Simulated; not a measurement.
# Na2O2Hg, PBE: a self-consistent calculation at fixed positions

Program: an electronic-structure code (development build), plane waves with its own PAW datasets. The cell is strained, with displaced atoms. It was generated, and needn't be a real material.

## Input

Lengths are in Å, energies in eV and positions fractional. Keys for the starting density, mixing and convergence are left out.

```yaml
crystal:
  lattice:
    - [0.022813, 3.342805, 0.036675]
    - [3.308346, 0.022813, 0.02108]
    - [1.624528, 1.611389, -7.009741]
  atoms:
    - { symbol: Na, position: [0.333275, 0.330456, 0.349656] }
    - { symbol: Na, position: [0.683634, 0.673343, 0.650031] }
    - { symbol: O, position: [0.152302, 0.16447, 0.70806] }
    - { symbol: O, position: [0.850868, 0.850091, 0.292523] }
    - { symbol: Hg, position: [0.013694, 0.008108, 0.00907] }
kpoints:
  mp_grid: { grid: [6, 6, 3], shift: [0.5, 0.0, 0.0] }
magnetization:
  spin_polarized: false
scf:
  occupations: { method: fermi_dirac }
  lower_state_search: "off"
hamiltonian:
  pseudopotentials: { kind: paw }
  xc: pbe
basis:
  ecutwfc: 420
```

## Result

- Free energy: -17921.4013 eV per cell, -3584.2803 eV per atom (its zero depends on the PAW datasets)
- Energy extrapolated to zero smearing: -17921.4012 eV per cell
- Valence electrons: 50
- k-points at the start of the run: 54
- Spin: not polarised

Electrons near each atom are the smooth valence density's integral over a sphere (radii in Å: Na 1.40, O 0.95, Hg 1.40). The spheres may overlap, only waves up to 11 Å⁻¹ are summed, and the values aren't ionic charges.

| Atom | Electrons |
|---|---|
| Na 1 | 8.42 |
| Na 2 | 8.42 |
| O 3 | 5.55 |
| O 4 | 5.60 |
| Hg 5 | 18.72 |

Long-wave Fourier components of the smooth valence density, as the integral over the cell of the density times exp(-iG·r), in electrons:

| h k l | d, Å | Re | Im |
|---|---|---|---|
| 0 0 1 | 7.037 | 5.21 | -1.00 |
| 0 0 2 | 3.518 | 0.72 | -1.57 |
| 1 0 0 | 3.267 | 12.6 | -0.86 |
| 1 0 1 | 3.236 | 12.8 | -1.63 |
| 0 1 0 | 3.229 | 11.9 | -0.83 |
| 0 1 1 | 3.212 | 13.3 | -1.65 |
| 1 0 -1 | 2.749 | 16.3 | -0.96 |
| 0 1 -1 | 2.719 | 16.1 | 0.25 |
| 1 0 2 | 2.695 | 16.1 | -2.79 |
| 0 1 2 | 2.688 | 16.2 | -1.61 |
| 1 1 1 | 2.367 | 28.6 | -3.06 |
| 0 0 3 | 2.346 | 26.4 | -1.67 |
| 1 -1 0 | 2.335 | 28.5 | -0.57 |
| 1 1 0 | 2.260 | 0.07 | -0.67 |

This state isn't known to be the ground state.
